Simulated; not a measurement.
# B8W7Co8, PBE: a self-consistent calculation at fixed positions

Program: an electronic-structure code (development build), plane waves with its own PAW datasets. The cell is a crystal's, with a point defect. It was generated, and needn't be a real material.

## Input

Lengths are in Å, energies in eV and positions fractional. Keys for the starting density, mixing and convergence are left out.

```yaml
crystal:
  lattice:
    - [5.685695, 3.156027, 0.028629]
    - [0.002845, 6.306952, -0.045986]
    - [0.059772, -0.047752, 6.703503]
  atoms:
    - { symbol: B, position: [0.752766, 0.25036, 0.623266] }
    - { symbol: B, position: [0.765388, 0.74197, 0.623254] }
    - { symbol: B, position: [0.728917, 0.014629, 0.103701] }
    - { symbol: B, position: [0.735806, 0.513393, 0.11431] }
    - { symbol: B, position: [0.281589, 0.49129, 0.882582] }
    - { symbol: B, position: [0.272104, 0.982995, 0.88285] }
    - { symbol: B, position: [0.240823, 0.254078, 0.375153] }
    - { symbol: B, position: [0.238671, 0.745358, 0.373582] }
    - { symbol: W, position: [0.006534, 0.608996, 0.177296] }
    - { symbol: W, position: [0.468309, 0.140222, 0.676845] }
    - { symbol: W, position: [0.466123, 0.643117, 0.680207] }
    - { symbol: W, position: [0.521183, 0.364172, 0.313194] }
    - { symbol: W, position: [0.526378, 0.870237, 0.31236] }
    - { symbol: W, position: [0.973918, 0.377746, 0.814824] }
    - { symbol: W, position: [0.982891, 0.863212, 0.827457] }
    - { symbol: Co, position: [0.155152, 0.041792, 0.562864] }
    - { symbol: Co, position: [0.13241, 0.535273, 0.552053] }
    - { symbol: Co, position: [0.343549, 0.189222, 0.044872] }
    - { symbol: Co, position: [0.36254, 0.693013, 0.070746] }
    - { symbol: Co, position: [0.652109, 0.310078, 0.947161] }
    - { symbol: Co, position: [0.643903, 0.810994, 0.937315] }
    - { symbol: Co, position: [0.845231, 0.453258, 0.447211] }
    - { symbol: Co, position: [0.853246, 0.952093, 0.449656] }
kpoints:
  mp_grid: { grid: [3, 3, 3], shift: [0.5, 0.5, 0.5] }
magnetization:
  spin_polarized: false
scf:
  occupations: { method: fermi_dirac }
  lower_state_search: "off"
hamiltonian:
  pseudopotentials: { kind: paw }
  xc: pbe
basis:
  ecutwfc: 420
```

## Result

- Free energy: -114955.3950 eV per cell, -4998.0607 eV per atom (its zero depends on the PAW datasets)
- Energy extrapolated to zero smearing: -114955.1406 eV per cell
- Valence electrons: 258
- k-points at the start of the run: 14
- Spin: not polarised

Electrons near each atom are the smooth valence density's integral over a sphere (radii in Å: B 1.15, W 1.40, Co 1.39). The spheres may overlap, only waves up to 11 Å⁻¹ are summed, and the values aren't ionic charges.

| Atom | Electrons |
|---|---|
| B 1 | 3.25 |
| B 2 | 3.31 |
| B 3 | 3.19 |
| B 4 | 3.27 |
| B 5 | 3.25 |
| B 6 | 3.28 |
| B 7 | 3.23 |
| B 8 | 3.10 |
| W 9 | 12.79 |
| W 10 | 12.83 |
| W 11 | 12.82 |
| W 12 | 12.76 |
| W 13 | 12.78 |
| W 14 | 12.77 |
| W 15 | 12.73 |
| Co 16 | 17.61 |
| Co 17 | 17.83 |
| Co 18 | 17.70 |
| Co 19 | 17.71 |
| Co 20 | 17.77 |
| Co 21 | 17.94 |
| Co 22 | 17.64 |
| Co 23 | 17.49 |

Long-wave Fourier components of the smooth valence density, as its integral over the cell times exp(-iG·r), in electrons:

| h k l | d, Å | Re | Im |
|---|---|---|---|
| 0 0 1 | 6.702 | -4.04 | 11.6 |
| 1 0 0 | 5.684 | -11.6 | 2.42 |
| 1 1 0 | 5.517 | -11.5 | 4.30 |
| 0 1 0 | 5.512 | -9.03 | 7.39 |
| 1 0 1 | 4.374 | -35.1 | 11.2 |
| 0 1 -1 | 4.303 | -8.81 | -4.83 |
| 1 0 -1 | 4.297 | -39.8 | -9.37 |
| 1 1 -1 | 4.268 | -8.20 | -1.76 |
| 1 1 1 | 4.252 | 5.01 | 5.40 |
| 0 1 1 | 4.213 | 4.34 | 11.1 |
| 0 0 2 | 3.351 | 44.6 | 3.69 |
| 2 1 0 | 3.249 | -9.36 | 10.7 |
| 1 -1 0 | 3.246 | -7.33 | -6.40 |
| 1 2 0 | 3.153 | -2.61 | 8.03 |

This state isn't known to be the ground state.
